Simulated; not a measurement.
# Tl3Y, PBEsol with spin-orbit coupling: a self-consistent calculation at fixed positions

Program: an electronic-structure code (development build), plane waves with its own PAW datasets. The cell matches entry 1527196 of the Crystallography Open Database, at 0.992 times its volume per atom.

## Input

Lengths are in Å, energies in eV and positions fractional. Keys for the starting density, mixing and convergence are left out.

```yaml
crystal:
  lattice:
    - [4.66682134, 0.0, 0.0]
    - [0.0, 4.66682134, 0.0]
    - [0.0, 0.0, 4.66682134]
  atoms:
    - { symbol: Tl, position: [0.0, 0.5, 0.5] }
    - { symbol: Tl, position: [0.5, 0.0, 0.5] }
    - { symbol: Tl, position: [0.5, 0.5, 0.0] }
    - { symbol: "Y", position: [0.0, 0.0, 0.0] }
kpoints:
  mp_grid: { grid: [4, 4, 4], shift: [0.0, 0.0, 0.0] }
magnetization:
  noncollinear: true
  spin_orbit: true
scf:
  occupations: { method: fermi_dirac }
hamiltonian:
  pseudopotentials: { kind: paw_fr }
  xc: pbesol
basis:
  ecutwfc: 420
```

## Result

- Free energy: -37789.3765 eV per cell, -9447.3441 eV per atom (its zero depends on the PAW datasets)
- Energy extrapolated to zero smearing: -37789.3493 eV per cell
- Valence electrons: 50
- k-points at the start of the run: 10
- Spin: spinor wavefunctions, with every site's spin moment under 0.01 μB

Electrons near each atom are the smooth valence density's integral over a sphere (radii in Å: Tl 1.40, Y 1.40). The spheres may overlap, only waves up to 11 Å⁻¹ are summed, and the values aren't ionic charges.

| Atom | Electrons |
|---|---|
| Tl 1 | 11.38 |
| Tl 2 | 11.38 |
| Tl 3 | 11.38 |
| Y 4 | 8.83 |

Long-wave Fourier components of the smooth valence density, as its integral over the cell times exp(-iG·r), in electrons:

| h k l | d, Å | Re | Im |
|---|---|---|---|
| 0 0 1 | 4.667 | -2.09 | 0.00 |
| 0 1 0 | 4.667 | -2.09 | 0.00 |
| 1 0 0 | 4.667 | -2.09 | 0.00 |
| 0 1 1 | 3.300 | -1.91 | 0.00 |
| 0 1 -1 | 3.300 | -1.91 | 0.00 |
| 1 0 1 | 3.300 | -1.91 | 0.00 |
| 1 0 -1 | 3.300 | -1.91 | 0.00 |
| 1 1 0 | 3.300 | -1.91 | 0.00 |
| 1 -1 0 | 3.300 | -1.91 | 0.00 |
| 1 1 1 | 2.694 | 22.7 | 0.00 |
| 1 1 -1 | 2.694 | 22.7 | 0.00 |
| 1 -1 1 | 2.694 | 22.7 | 0.00 |
| 1 -1 -1 | 2.694 | 22.7 | 0.00 |
| 0 0 2 | 2.333 | 18.5 | 0.00 |

This state isn't known to be the ground state.
